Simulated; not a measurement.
# AlCu3S3, r2SCAN: a self-consistent calculation at fixed positions

Program: an electronic-structure code (development build), plane waves with its own PAW datasets. The cell is a crystal's, with a point defect. It was generated, and needn't be a real material.

## Input

Lengths are in Å, energies in eV and positions fractional. Keys for the starting density, mixing and convergence are left out.

```yaml
crystal:
  lattice:
    - [5.403177, 0.11724, -0.038485]
    - [0.11724, 5.367788, 0.001007]
    - [-0.038485, 0.001007, 5.397338]
  atoms:
    - { symbol: Al, position: [0.002012, 0.990823, 0.003175] }
    - { symbol: Cu, position: [0.507105, 0.997429, 0.995014] }
    - { symbol: Cu, position: [0.002473, 0.506622, 0.992571] }
    - { symbol: Cu, position: [0.999353, 0.995269, 0.506418] }
    - { symbol: S, position: [0.233632, 0.234283, 0.244011] }
    - { symbol: S, position: [0.243743, 0.761874, 0.759889] }
    - { symbol: S, position: [0.765889, 0.761923, 0.236822] }
kpoints:
  mp_grid: { grid: [4, 4, 4], shift: [0.0, 0.5, 0.5] }
magnetization:
  spin_polarized: false
scf:
  occupations: { method: fermi_dirac, width: 0.0659 }
  lower_state_search: "off"
hamiltonian:
  pseudopotentials: { kind: paw }
  xc: r2scan
basis:
  ecutwfc: 500
```

## Result

- Free energy: -23153.2178 eV per cell, -3307.6025 eV per atom (its zero depends on the PAW datasets)
- Energy extrapolated to zero smearing: -23153.2112 eV per cell
- Valence electrons: 78
- k-points at the start of the run: 32
- Spin: not polarised

Electrons near each atom are the smooth valence density's integral over a sphere (radii in Å: Al 1.40, Cu 1.40, S 1.32). The spheres may overlap, only waves up to 11 Å⁻¹ are summed, and the values aren't ionic charges.

| Atom | Electrons |
|---|---|
| Al 1 | 2.67 |
| Cu 2 | 18.65 |
| Cu 3 | 18.66 |
| Cu 4 | 18.66 |
| S 5 | 5.44 |
| S 6 | 5.51 |
| S 7 | 5.50 |

Long-wave Fourier components of the smooth valence density, as its integral over the cell times exp(-iG·r), in electrons:

| h k l | d, Å | Re | Im |
|---|---|---|---|
| 1 0 0 | 5.399 | 20.1 | -4.20 |
| 0 0 1 | 5.397 | 19.8 | -2.75 |
| 0 1 0 | 5.364 | 20.1 | 6.34 |
| 1 1 0 | 3.891 | -18.5 | 1.74 |
| 1 0 -1 | 3.844 | -18.5 | 0.05 |
| 0 1 1 | 3.806 | -18.5 | 0.94 |
| 0 1 -1 | 3.803 | -11.1 | 0.87 |
| 1 0 1 | 3.790 | -11.2 | 0.62 |
| 1 -1 0 | 3.725 | -11.2 | -0.40 |
| 1 1 -1 | 3.171 | -44.2 | -7.09 |
| 1 1 1 | 3.142 | -44.2 | 8.61 |
| 1 -1 -1 | 3.081 | -43.7 | 9.54 |
| 1 -1 1 | 3.051 | -43.0 | -7.76 |
| 2 0 0 | 2.700 | 35.5 | -1.94 |

This state isn't known to be the ground state.
